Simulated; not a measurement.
# As2Fe2, PBEsol: a self-consistent calculation at fixed positions

Program: an electronic-structure code (development build), plane waves with its own PAW datasets. The cell is a known structure type with other elements put in, at an estimated volume. It was generated, and needn't be a real material.

## Input

Lengths are in Å, energies in eV and positions fractional. Keys for the starting density, mixing and convergence are left out.

```yaml
crystal:
  lattice:
    - [0.0, 3.26023999, 0.0]
    - [3.26023999, 0.0, 0.0]
    - [1.63012049, 1.63012049, -5.5160661]
  atoms:
    - { symbol: As, position: [0.416, 0.416, 0.168] }
    - { symbol: As, position: [0.166, 0.666, 0.668] }
    - { symbol: Fe, position: [0.0, 0.0, 0.0] }
    - { symbol: Fe, position: [0.75, 0.25, 0.5] }
kpoints:
  mp_grid: { grid: [6, 6, 3], shift: [0.0, 0.0, 0.0] }
magnetization:
  spin_polarized: false
scf:
  occupations: { method: fermi_dirac, width: 0.062 }
  lower_state_search: "off"
hamiltonian:
  pseudopotentials: { kind: paw }
  xc: pbesol
basis:
  ecutwfc: 420
```

## Result

- Free energy: -18523.4498 eV per cell, -4630.8625 eV per atom (its zero depends on the PAW datasets)
- Energy extrapolated to zero smearing: -18523.4157 eV per cell
- Valence electrons: 62
- k-points at the start of the run: 34
- Spin: not polarised

Electrons near each atom are the smooth valence density's integral over a sphere (radii in Å: As 1.40, Fe 1.40). The spheres may overlap, only waves up to 11 Å⁻¹ are summed, and the values aren't ionic charges.

| Atom | Electrons |
|---|---|
| As 1 | 14.28 |
| As 2 | 14.28 |
| Fe 3 | 15.86 |
| Fe 4 | 15.86 |

Long-wave Fourier components of the smooth valence density, as its integral over the cell times exp(-iG·r), in electrons:

| h k l | d, Å | Re | Im |
|---|---|---|---|
| 0 1 1 | 3.127 | -2.32 | 8.02 |
| 1 0 1 | 3.127 | 8.02 | 2.32 |
| 0 1 0 | 3.127 | -2.32 | -8.02 |
| 1 0 0 | 3.127 | 8.02 | -2.32 |
| 0 0 2 | 2.758 | 12.0 | -16.2 |
| 0 1 2 | 2.439 | 18.7 | -1.49 |
| 0 1 -1 | 2.439 | 18.7 | 1.49 |
| 1 0 2 | 2.439 | 1.49 | 18.7 |
| 1 0 -1 | 2.439 | 1.49 | -18.7 |
| 1 1 2 | 2.127 | 25.2 | -13.2 |
| 1 -1 -1 | 2.127 | 25.2 | 13.2 |
| 1 1 0 | 2.127 | 25.2 | 13.2 |
| 1 -1 1 | 2.127 | 25.2 | -13.2 |
| 0 1 3 | 1.827 | 10.2 | 16.4 |

This state isn't known to be the ground state.
